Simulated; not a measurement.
# YSe, a composed functional: a self-consistent calculation at fixed positions

Program: an electronic-structure code (development build), plane waves with its own PAW datasets. The cell is a known structure type with other elements put in, at an estimated volume. It was generated, and needn't be a real material.

## Input

Lengths are in Å, energies in eV and positions fractional. Keys for the starting density, mixing and convergence are left out.

```yaml
crystal:
  lattice:
    - [4.095633, 0.0, 0.0]
    - [0.0, 4.095633, 0.0]
    - [0.0, 0.0, 4.095633]
  atoms:
    - { symbol: "Y", position: [0.5, 0.5, 0.5] }
    - { symbol: Se, position: [0.0, 0.0, 0.0] }
kpoints:
  mp_grid: { grid: [5, 5, 5], shift: [0.5, 0.5, 0.5] }
magnetization:
  spin_polarized: false
scf:
  occupations: { method: fermi_dirac }
  lower_state_search: "off"
hamiltonian:
  pseudopotentials: { kind: paw }
  xc: { exchange: r2scan, correlation: pbesol }
basis:
  ecutwfc: 500
```

## Result

- Free energy: -9352.5231 eV per cell, -4676.2615 eV per atom (its zero depends on the PAW datasets)
- Energy extrapolated to zero smearing: -9352.4755 eV per cell
- Valence electrons: 27
- k-points at the start of the run: 10
- Spin: not polarised

Electrons near each atom are the smooth valence density's integral over a sphere (radii in Å: Y 1.40, Se 1.40). The spheres may overlap, only waves up to 11 Å⁻¹ are summed, and the values aren't ionic charges.

| Atom | Electrons |
|---|---|
| Y 1 | 8.59 |
| Se 2 | 14.90 |

Long-wave Fourier components of the smooth valence density, as its integral over the cell times exp(-iG·r), in electrons:

| h k l | d, Å | Re | Im |
|---|---|---|---|
| 0 0 1 | 4.096 | 6.08 | 0.00 |
| 0 1 0 | 4.096 | 6.08 | 0.00 |
| 1 0 0 | 4.096 | 6.08 | 0.00 |
| 0 1 1 | 2.896 | 15.6 | 0.00 |
| 0 1 -1 | 2.896 | 15.6 | 0.00 |
| 1 0 1 | 2.896 | 15.6 | 0.00 |
| 1 0 -1 | 2.896 | 15.6 | 0.00 |
| 1 1 0 | 2.896 | 15.6 | 0.00 |
| 1 -1 0 | 2.896 | 15.6 | 0.00 |
| 1 1 1 | 2.365 | 5.15 | 0.00 |
| 1 1 -1 | 2.365 | 5.15 | 0.00 |
| 1 -1 1 | 2.365 | 5.15 | 0.00 |
| 1 -1 -1 | 2.365 | 5.15 | 0.00 |
| 0 0 2 | 2.048 | 11.0 | 0.00 |

This state isn't known to be the ground state.
